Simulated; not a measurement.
# Cd2S4O10, r2SCAN: a self-consistent calculation at fixed positions

Program: an electronic-structure code (development build), plane waves with its own PAW datasets. The cell is a known structure type with other elements put in, at an estimated volume. It was generated, and needn't be a real material.

## Input

Lengths are in Å, energies in eV and positions fractional. Keys for the starting density, mixing and convergence are left out.

```yaml
crystal:
  lattice:
    - [3.862066, 5.447997, 0.0]
    - [3.862066, -5.447997, 0.0]
    - [2.843037, 0.0, -5.0497]
  atoms:
    - { symbol: Cd, position: [0.58867, 0.41133, 0.75] }
    - { symbol: Cd, position: [0.41133, 0.58867, 0.25] }
    - { symbol: S, position: [0.28494, 0.00388, 0.38141] }
    - { symbol: S, position: [0.99612, 0.71506, 0.11859] }
    - { symbol: S, position: [0.71506, 0.99612, 0.61859] }
    - { symbol: S, position: [0.00388, 0.28494, 0.88141] }
    - { symbol: O, position: [0.4752, 0.9204, 0.2771] }
    - { symbol: O, position: [0.0796, 0.5248, 0.2229] }
    - { symbol: O, position: [0.5248, 0.0796, 0.7229] }
    - { symbol: O, position: [0.9204, 0.4752, 0.7771] }
    - { symbol: O, position: [0.4043, 0.2749, 0.1825] }
    - { symbol: O, position: [0.7251, 0.5957, 0.3175] }
    - { symbol: O, position: [0.5957, 0.7251, 0.8175] }
    - { symbol: O, position: [0.2749, 0.4043, 0.6825] }
    - { symbol: O, position: [0.0865, 0.9135, 0.25] }
    - { symbol: O, position: [0.9135, 0.0865, 0.75] }
kpoints:
  mp_grid: { grid: [3, 3, 4], shift: [0.0, 0.0, 0.5] }
magnetization:
  spin_polarized: false
scf:
  occupations: { method: fermi_dirac }
  lower_state_search: "off"
hamiltonian:
  pseudopotentials: { kind: paw }
  xc: r2scan
basis:
  ecutwfc: 500
```

## Result

- Free energy: -25836.9265 eV per cell, -1614.8079 eV per atom (its zero depends on the PAW datasets)
- Energy extrapolated to zero smearing: -25836.9265 eV per cell
- Valence electrons: 124
- k-points at the start of the run: 12
- Spin: not polarised

Electrons near each atom are the smooth valence density's integral over a sphere (radii in Å: Cd 1.40, S 1.32, O 0.95). The spheres may overlap, only waves up to 11 Å⁻¹ are summed, and the values aren't ionic charges.

| Atom | Electrons |
|---|---|
| Cd 1 | 18.84 |
| Cd 2 | 18.84 |
| S 3 | 6.84 |
| S 4 | 6.84 |
| S 5 | 6.84 |
| S 6 | 6.84 |
| O 7 | 5.80 |
| O 8 | 5.80 |
| O 9 | 5.80 |
| O 10 | 5.80 |
| O 11 | 5.83 |
| O 12 | 5.83 |
| O 13 | 5.83 |
| O 14 | 5.83 |
| O 15 | 5.80 |
| O 16 | 5.80 |

Long-wave Fourier components of the smooth valence density, as its integral over the cell times exp(-iG·r), in electrons:

| h k l | d, Å | Re | Im |
|---|---|---|---|
| 0 1 0 | 5.726 | -25.4 | 0.00 |
| 1 0 0 | 5.726 | -25.4 | 0.00 |
| 1 -1 0 | 5.448 | 11.4 | 0.00 |
| 0 1 1 | 4.948 | 23.3 | 0.00 |
| 1 0 1 | 4.948 | -23.3 | 0.00 |
| 1 -1 1 | 3.704 | 3.93 | 0.00 |
| 1 -1 -1 | 3.704 | -3.93 | 0.00 |
| 1 1 0 | 3.365 | 12.5 | 0.00 |
| 2 -1 0 | 3.196 | -3.69 | 0.00 |
| 1 -2 0 | 3.196 | -3.69 | 0.00 |
| 1 0 -1 | 3.185 | 29.7 | 0.00 |
| 0 1 -1 | 3.185 | -29.7 | 0.00 |
| 0 2 1 | 3.109 | -29.9 | 0.00 |
| 2 0 1 | 3.109 | 29.9 | 0.00 |

This state isn't known to be the ground state.
